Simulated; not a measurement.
# SrFeO2, a composed functional +U: a self-consistent calculation at fixed positions

Program: an electronic-structure code (development build), plane waves with its own PAW datasets. The cell is strained, with displaced atoms. It was generated, and needn't be a real material.

## Input

Lengths are in Å, energies in eV and positions fractional. Keys for the starting density, mixing and convergence are left out.

```yaml
crystal:
  lattice:
    - [3.946246, 0.009574, 0.004911]
    - [0.009574, 3.949145, 0.010347]
    - [0.004276, 0.009008, 3.425656]
  atoms:
    - { symbol: Sr, position: [0.491366, 0.505505, 0.525151] }
    - { symbol: Fe, position: [0.024133, 0.997909, 0.970219], spin: 4.0 }
    - { symbol: O, position: [0.522243, 0.919313, 0.966956] }
    - { symbol: O, position: [0.966873, 0.465583, 0.068511] }
kpoints:
  mp_grid: { grid: [5, 5, 5], shift: [0.5, 0.5, 0.5] }
magnetization:
  spin_polarized: true
scf:
  occupations: { method: fermi_dirac }
  lower_state_search: "off"
hamiltonian:
  pseudopotentials: { kind: paw }
  xc:
    exchange: { pbe: { weight: 1.0, kappa: 0.684, mu: 0.1784 } }
    correlation: { pbe: 1.0 }
  hubbard:
    projectors: all-electron-ortho-atomic
    sites: [{ species: Fe, l: d, u_eff: 2.3 }]
basis:
  ecutwfc: 420
```

## Result

- Free energy: -9110.8003 eV per cell, -2277.7001 eV per atom (its zero depends on the PAW datasets)
- Energy extrapolated to zero smearing: -9110.7959 eV per cell
- Valence electrons: 38
- k-points at the start of the run: 63
- Spin: collinear
- Total spin moment of the cell: about 4.0 μB

Electrons near each atom are the smooth valence density's integral over a sphere (radii in Å: Sr 1.40, Fe 1.40, O 0.95). The spheres may overlap, only waves up to 11 Å⁻¹ are summed, and the values aren't ionic charges. The spin moments are the program's own, from other spheres that don't overlap.

| Atom | Electrons | Spin moment, μB |
|---|---|---|
| Sr 1 | 8.26 | 0.00 |
| Fe 2 | 15.78 | 3.16 |
| O 3 | 5.71 | 0.14 |
| O 4 | 5.69 | 0.16 |

Eigenvalues of the Hubbard occupation matrices (spin up; spin down):

- Fe 2 3d: 0.95 0.98 0.99 1.00 1.00; 0.07 0.08 0.12 0.22 0.87

Long-wave Fourier components of the smooth valence density, as its integral over the cell times exp(-iG·r), in electrons:

| h k l | d, Å | Re | Im |
|---|---|---|---|
| 0 1 0 | 3.949 | 6.10 | 1.76 |
| 1 0 0 | 3.946 | 6.44 | -0.48 |
| 0 0 1 | 3.426 | 15.7 | 2.04 |
| 1 1 0 | 2.798 | 7.12 | -4.78 |
| 1 -1 0 | 2.785 | 7.22 | 1.25 |
| 0 1 1 | 2.594 | 13.0 | 4.86 |
| 1 0 1 | 2.590 | 14.0 | -1.22 |
| 1 0 -1 | 2.584 | 12.8 | 1.18 |
| 0 1 -1 | 2.581 | 14.5 | -2.55 |
| 1 1 1 | 2.173 | 0.09 | -1.02 |
| 1 -1 -1 | 2.163 | 0.53 | -2.62 |
| 1 1 -1 | 2.161 | 0.28 | -6.44 |
| 1 -1 1 | 2.159 | 0.15 | 3.23 |
| 0 2 0 | 1.974 | 14.9 | 3.84 |

This state isn't known to be the ground state.
